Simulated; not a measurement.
# Sb4Rh8, r2SCAN: a self-consistent calculation at fixed positions

Program: an electronic-structure code (development build), plane waves with its own PAW datasets. The cell is a crystal's, with a point defect. It was generated, and needn't be a real material.

## Input

Lengths are in Å, energies in eV and positions fractional. Keys for the starting density, mixing and convergence are left out.

```yaml
crystal:
  lattice:
    - [5.725214, -0.102661, 0.126832]
    - [-0.07483, 4.145321, -0.2077]
    - [0.175765, -0.394884, 8.200439]
  atoms:
    - { symbol: Sb, position: [0.293062, 0.268696, 0.113412] }
    - { symbol: Sb, position: [0.212487, 0.756323, 0.607233] }
    - { symbol: Sb, position: [0.790229, 0.249886, 0.393659] }
    - { symbol: Rh, position: [0.715709, 0.744533, 0.893259] }
    - { symbol: Rh, position: [0.957682, 0.238707, 0.706398] }
    - { symbol: Rh, position: [0.547596, 0.748811, 0.203782] }
    - { symbol: Rh, position: [0.4557, 0.240041, 0.789091] }
    - { symbol: Rh, position: [0.044483, 0.737435, 0.292902] }
    - { symbol: Rh, position: [0.830379, 0.252702, 0.068992] }
    - { symbol: Sb, position: [0.662792, 0.768599, 0.576044] }
    - { symbol: Rh, position: [0.347312, 0.252096, 0.431932] }
    - { symbol: Rh, position: [0.165242, 0.762378, 0.937733] }
kpoints:
  mp_grid: { grid: [3, 4, 3], shift: [0.0, 0.0, 0.5] }
magnetization:
  spin_polarized: false
scf:
  occupations: { method: fermi_dirac }
  lower_state_search: "off"
hamiltonian:
  pseudopotentials: { kind: paw }
  xc: r2scan
basis:
  ecutwfc: 500
```

## Result

- Free energy: -77317.0000 eV per cell, -6443.0833 eV per atom (its zero depends on the PAW datasets)
- Energy extrapolated to zero smearing: -77316.8045 eV per cell
- Valence electrons: 196
- k-points at the start of the run: 19
- Spin: not polarised

Electrons near each atom are the smooth valence density's integral over a sphere (radii in Å: Sb 1.40, Rh 1.40). The spheres may overlap, only waves up to 11 Å⁻¹ are summed, and the values aren't ionic charges.

| Atom | Electrons |
|---|---|
| Sb 1 | 13.38 |
| Sb 2 | 13.48 |
| Sb 3 | 13.50 |
| Rh 4 | 16.35 |
| Rh 5 | 16.35 |
| Rh 6 | 16.34 |
| Rh 7 | 16.28 |
| Rh 8 | 16.37 |
| Rh 9 | 16.30 |
| Sb 10 | 13.49 |
| Rh 11 | 16.53 |
| Rh 12 | 16.31 |

Long-wave Fourier components of the smooth valence density, as its integral over the cell times exp(-iG·r), in electrons:

| h k l | d, Å | Re | Im |
|---|---|---|---|
| 0 0 1 | 8.165 | 3.73 | 0.24 |
| 1 0 0 | 5.719 | -0.67 | 1.18 |
| 1 0 1 | 4.777 | 1.02 | 4.19 |
| 1 0 -1 | 4.596 | 2.84 | 3.66 |
| 0 1 0 | 4.129 | 1.24 | -0.04 |
| 0 0 2 | 4.083 | -2.81 | 1.10 |
| 0 1 -1 | 3.837 | -2.50 | 0.53 |
| 0 1 1 | 3.549 | -0.61 | 9.46 |
| 1 -1 0 | 3.401 | -0.57 | -1.26 |
| 1 0 2 | 3.389 | -2.33 | -0.83 |
| 1 1 0 | 3.296 | -0.13 | 2.57 |
| 1 -1 1 | 3.263 | 0.73 | 2.27 |
| 1 0 -2 | 3.260 | 3.53 | -0.53 |
| 1 1 -1 | 3.115 | -0.65 | -2.27 |

This state isn't known to be the ground state.
